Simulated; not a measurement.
# Nb10In6, r2SCAN: a self-consistent calculation at fixed positions

Program: an electronic-structure code (development build), plane waves with its own PAW datasets. The cell is a known structure type with other elements put in, at an estimated volume. It was generated, and needn't be a real material.

## Input

Lengths are in Å, energies in eV and positions fractional. Keys for the starting density, mixing and convergence are left out.

```yaml
crystal:
  lattice:
    - [0.0, 7.248952, 0.0]
    - [7.248952, 0.0, 0.0]
    - [3.624476, 3.624476, -6.662674]
  atoms:
    - { symbol: Nb, position: [0.816, 0.316, 0.708] }
    - { symbol: Nb, position: [0.316, 0.476, 0.708] }
    - { symbol: Nb, position: [0.476, 0.976, 0.708] }
    - { symbol: Nb, position: [0.976, 0.816, 0.708] }
    - { symbol: Nb, position: [0.684, 0.524, 0.292] }
    - { symbol: Nb, position: [0.184, 0.684, 0.292] }
    - { symbol: Nb, position: [0.024, 0.184, 0.292] }
    - { symbol: Nb, position: [0.524, 0.024, 0.292] }
    - { symbol: Nb, position: [0.0, 0.0, 0.0] }
    - { symbol: Nb, position: [0.5, 0.5, 0.0] }
    - { symbol: In, position: [0.25, 0.25, 0.5] }
    - { symbol: In, position: [0.75, 0.75, 0.5] }
    - { symbol: In, position: [0.878, 0.378, 0.0] }
    - { symbol: In, position: [0.378, 0.122, 0.0] }
    - { symbol: In, position: [0.122, 0.622, 0.0] }
    - { symbol: In, position: [0.622, 0.878, 0.0] }
kpoints:
  mp_grid: { grid: [3, 3, 3], shift: [0.0, 0.0, 0.0] }
magnetization:
  spin_polarized: false
scf:
  occupations: { method: fermi_dirac }
  lower_state_search: "off"
hamiltonian:
  pseudopotentials: { kind: paw }
  xc: r2scan
basis:
  ecutwfc: 500
```

## Result

- Free energy: -79302.1082 eV per cell, -4956.3818 eV per atom (its zero depends on the PAW datasets)
- Energy extrapolated to zero smearing: -79301.9023 eV per cell
- Valence electrons: 208
- k-points at the start of the run: 6
- Spin: not polarised

Electrons near each atom are the smooth valence density's integral over a sphere (radii in Å: Nb 1.40, In 1.40). The spheres may overlap, only waves up to 11 Å⁻¹ are summed, and the values aren't ionic charges.

| Atom | Electrons |
|---|---|
| Nb 1 | 10.98 |
| Nb 2 | 10.98 |
| Nb 3 | 10.98 |
| Nb 4 | 10.98 |
| Nb 5 | 10.98 |
| Nb 6 | 10.98 |
| Nb 7 | 10.98 |
| Nb 8 | 10.98 |
| Nb 9 | 11.09 |
| Nb 10 | 11.09 |
| In 11 | 11.62 |
| In 12 | 11.62 |
| In 13 | 11.96 |
| In 14 | 11.96 |
| In 15 | 11.96 |
| In 16 | 11.96 |

Long-wave Fourier components of the smooth valence density, as its integral over the cell times exp(-iG·r), in electrons:

| h k l | d, Å | Re | Im |
|---|---|---|---|
| 0 0 1 | 6.663 | 21.9 | 0.00 |
| 1 1 1 | 5.126 | 0.69 | 0.00 |
| 1 -1 0 | 5.126 | 0.69 | 0.00 |
| 1 1 0 | 4.063 | -16.4 | 0.00 |
| 1 1 2 | 4.063 | -16.4 | 0.00 |
| 1 -1 1 | 4.063 | -16.4 | 0.00 |
| 1 -1 -1 | 4.063 | -16.4 | 0.00 |
| 0 2 1 | 3.624 | 0.42 | 0.00 |
| 2 0 1 | 3.624 | 0.42 | 0.00 |
| 0 0 2 | 3.331 | 13.0 | 0.00 |
| 0 2 0 | 3.184 | 7.56 | 0.00 |
| 0 2 2 | 3.184 | 7.56 | 0.00 |
| 2 0 0 | 3.184 | 7.56 | 0.00 |
| 2 0 2 | 3.184 | 7.56 | 0.00 |

This state isn't known to be the ground state.
